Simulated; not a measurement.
# C6W2Al6, a composed functional: a self-consistent calculation at fixed positions

Program: an electronic-structure code (development build), plane waves with its own PAW datasets. The cell is a known structure type with other elements put in, at an estimated volume. It was generated, and needn't be a real material.

## Input

Lengths are in Å, energies in eV and positions fractional. Keys for the starting density, mixing and convergence are left out.

```yaml
crystal:
  lattice:
    - [3.330563, 0.0, 0.0]
    - [-1.665282, 2.884357, 0.0]
    - [0.0, 0.0, 16.653808]
  atoms:
    - { symbol: C, position: [0.3333, 0.6667, 0.25] }
    - { symbol: C, position: [0.6666, 0.3333, 0.75] }
    - { symbol: C, position: [0.3333, 0.6667, 0.5876] }
    - { symbol: C, position: [0.6666, 0.3333, 0.0876] }
    - { symbol: C, position: [0.3333, 0.6667, 0.9124] }
    - { symbol: C, position: [0.6667, 0.3334, 0.4124] }
    - { symbol: W, position: [0.0, 0.0, 0.0] }
    - { symbol: W, position: [0.0, 0.0, 0.5] }
    - { symbol: Al, position: [0.3333, 0.6667, 0.1293] }
    - { symbol: Al, position: [0.6666, 0.3333, 0.6293] }
    - { symbol: Al, position: [0.3333, 0.6667, 0.3707] }
    - { symbol: Al, position: [0.6667, 0.3334, 0.8707] }
    - { symbol: Al, position: [0.3333, 0.6667, 0.75] }
    - { symbol: Al, position: [0.6666, 0.3333, 0.25] }
kpoints:
  mp_grid: { grid: [6, 6, 1], shift: [0.0, 0.0, 0.5] }
magnetization:
  spin_polarized: false
scf:
  occupations: { method: gaussian, width: 0.2447 }
  lower_state_search: "off"
hamiltonian:
  pseudopotentials: { kind: paw }
  xc: { exchange: r2scan, correlation: pbesol }
basis:
  ecutwfc: 500
```

## Result

- Free energy: -25589.2671 eV per cell, -1827.8048 eV per atom (its zero depends on the PAW datasets)
- Energy extrapolated to zero smearing: -25589.2110 eV per cell
- Valence electrons: 70
- k-points at the start of the run: 20
- Spin: not polarised

Electrons near each atom are the smooth valence density's integral over a sphere (radii in Å: C 1.06, W 1.40, Al 1.40). The spheres may overlap, only waves up to 11 Å⁻¹ are summed, and the values aren't ionic charges.

| Atom | Electrons |
|---|---|
| C 1 | 4.27 |
| C 2 | 4.27 |
| C 3 | 3.96 |
| C 4 | 3.96 |
| C 5 | 3.96 |
| C 6 | 3.96 |
| W 7 | 12.28 |
| W 8 | 12.28 |
| Al 9 | 2.92 |
| Al 10 | 2.92 |
| Al 11 | 2.92 |
| Al 12 | 2.92 |
| Al 13 | 3.06 |
| Al 14 | 3.06 |

Long-wave Fourier components of the smooth valence density, as its integral over the cell times exp(-iG·r), in electrons:

| h k l | d, Å | Re | Im |
|---|---|---|---|
| 0 0 2 | 8.327 | 19.3 | 0.00 |
| 0 0 4 | 4.163 | 16.1 | 0.00 |
| 0 1 0 | 2.884 | 5.41 | 0.00 |
| 1 -1 0 | 2.884 | 5.41 | 0.00 |
| 1 0 0 | 2.884 | 5.41 | 0.00 |
| 0 1 1 | 2.842 | 0.29 | 0.00 |
| 0 1 -1 | 2.842 | -0.28 | 0.00 |
| 1 -1 1 | 2.842 | 0.28 | 0.00 |
| 1 -1 -1 | 2.842 | -0.28 | 0.00 |
| 1 0 1 | 2.842 | -0.29 | 0.00 |
| 1 0 -1 | 2.842 | 0.28 | 0.00 |
| 0 0 6 | 2.776 | -1.25 | 0.00 |
| 0 1 2 | 2.725 | 13.8 | 0.00 |
| 0 1 -2 | 2.725 | 13.8 | 0.00 |

This state isn't known to be the ground state.
